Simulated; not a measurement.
# Nd2Pd2P2, PBE: a self-consistent calculation at fixed positions

Program: an electronic-structure code (development build), plane waves with its own PAW datasets. The cell matches entry 8103183 of the Crystallography Open Database, at 1.017 times its volume per atom.

## Input

Lengths are in Å, energies in eV and positions fractional. Keys for the starting density, mixing and convergence are left out.

```yaml
crystal:
  lattice:
    - [4.23017219, 0.0, 0.0]
    - [-2.11508609, 3.66343371, 0.0]
    - [0.0, 0.0, 7.69698235]
  atoms:
    - { symbol: Nd, position: [0.0, 0.0, 0.5], spin: 3.0 }
    - { symbol: Nd, position: [0.0, 0.0, 0.0], spin: 3.0 }
    - { symbol: Pd, position: [0.6667, 0.3333, 0.75], spin: 1.0 }
    - { symbol: Pd, position: [0.3334, 0.6667, 0.25], spin: 1.0 }
    - { symbol: P, position: [0.3333, 0.6667, 0.75], spin: 0.0 }
    - { symbol: P, position: [0.6666, 0.3333, 0.25], spin: 0.0 }
kpoints:
  mp_grid: { grid: [5, 5, 3], shift: [0.0, 0.0, 0.5] }
magnetization:
  spin_polarized: true
scf:
  occupations: { method: fermi_dirac, width: 0.0402 }
hamiltonian:
  pseudopotentials: { kind: paw }
  xc: pbe
basis:
  ecutwfc: 420
```

## Result

- Free energy: -30126.4698 eV per cell, -5021.0783 eV per atom (its zero depends on the PAW datasets)
- Energy extrapolated to zero smearing: -30126.4598 eV per cell
- Valence electrons: 74
- k-points at the start of the run: 18
- Spin: collinear
- Total spin moment of the cell: about 6.2 μB

Electrons near each atom are the smooth valence density's integral over a sphere (radii in Å: Nd 1.40, Pd 1.40, P 1.39). The spheres may overlap, only waves up to 11 Å⁻¹ are summed, and the values aren't ionic charges. The spin moments are the program's own, from other spheres that don't overlap.

| Atom | Electrons | Spin moment, μB |
|---|---|---|
| Nd 1 | 11.54 | 3.15 |
| Nd 2 | 11.54 | 3.15 |
| Pd 3 | 17.53 | -0.07 |
| Pd 4 | 17.53 | -0.07 |
| P 5 | 4.75 | -0.05 |
| P 6 | 4.75 | -0.05 |

Long-wave Fourier components of the smooth valence density, as its integral over the cell times exp(-iG·r), in electrons:

| h k l | d, Å | Re | Im |
|---|---|---|---|
| 0 0 2 | 3.849 | -15.8 | 0.00 |
| 1 0 0 | 3.663 | 0.35 | 0.00 |
| 1 -1 0 | 3.663 | 0.35 | 0.00 |
| 0 1 0 | 3.663 | 0.35 | 0.00 |
| 1 0 1 | 3.308 | -17.9 | 0.01 |
| 1 0 -1 | 3.308 | 17.9 | -0.01 |
| 1 -1 1 | 3.308 | 17.9 | -0.01 |
| 1 -1 -1 | 3.308 | -17.9 | 0.01 |
| 0 1 1 | 3.308 | 17.9 | 0.00 |
| 0 1 -1 | 3.308 | -17.9 | 0.00 |
| 1 0 2 | 2.654 | 22.8 | 0.00 |
| 1 0 -2 | 2.654 | 22.8 | 0.00 |
| 1 -1 2 | 2.654 | 22.8 | 0.00 |
| 1 -1 -2 | 2.654 | 22.8 | 0.00 |

This state isn't known to be the ground state. An open f shell has many self-consistent states, and a run often ends in a higher one.
